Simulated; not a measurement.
# CaSr, a composed functional: a self-consistent calculation at fixed positions

Program: an electronic-structure code (development build), plane waves with its own PAW datasets. The cell is a crystal's, with a point defect. It was generated, and needn't be a real material.

## Input

Lengths are in Å, energies in eV and positions fractional. Keys for the starting density, mixing and convergence are left out.

```yaml
crystal:
  lattice:
    - [0.012964, 3.042837, 2.980787]
    - [3.049618, -0.012806, 3.006557]
    - [2.919964, 2.938953, 0.116848]
  atoms:
    - { symbol: Ca, position: [0.975665, 0.052998, 0.962319] }
    - { symbol: Sr, position: [0.467129, 0.517301, 0.514334] }
kpoints:
  mp_grid: { grid: [5, 5, 6], shift: [0.0, 0.5, 0.0] }
magnetization:
  spin_polarized: false
scf:
  occupations: { method: fermi_dirac }
  lower_state_search: "off"
hamiltonian:
  pseudopotentials: { kind: paw }
  xc: { exchange: { rpbe: 0.83, b88: 0.17 }, correlation: lyp }
basis:
  ecutwfc: 420
```

## Result

- Free energy: -5370.7055 eV per cell, -2685.3527 eV per atom (its zero depends on the PAW datasets)
- Energy extrapolated to zero smearing: -5370.6949 eV per cell
- Valence electrons: 20
- k-points at the start of the run: 76
- Spin: not polarised

Electrons near each atom are the smooth valence density's integral over a sphere (radii in Å: Ca 1.40, Sr 1.40). The spheres may overlap, only waves up to 11 Å⁻¹ are summed, and the values aren't ionic charges.

| Atom | Electrons |
|---|---|
| Ca 1 | 8.74 |
| Sr 2 | 8.31 |

Long-wave Fourier components of the smooth valence density, as its integral over the cell times exp(-iG·r), in electrons:

| h k l | d, Å | Re | Im |
|---|---|---|---|
| 0 1 0 | 3.492 | 0.56 | -1.47 |
| 1 1 1 | 3.474 | 0.87 | 0.31 |
| 1 0 0 | 3.451 | 0.93 | -0.15 |
| 0 0 1 | 3.294 | 0.76 | 1.87 |
| 1 0 1 | 2.994 | 9.54 | 2.61 |
| 0 1 1 | 2.974 | 9.80 | -1.41 |
| 1 1 0 | 2.932 | 9.64 | -0.54 |
| 1 -1 0 | 2.154 | 6.24 | 2.76 |
| 1 2 1 | 2.141 | 6.62 | -1.37 |
| 2 1 1 | 2.129 | 6.57 | 1.41 |
| 1 1 2 | 2.069 | 6.25 | 0.90 |
| 0 1 -1 | 2.062 | 5.77 | -2.11 |
| 1 0 -1 | 2.038 | 6.13 | 0.41 |
| 0 2 1 | 1.832 | 1.11 | -0.78 |

This state isn't known to be the ground state.
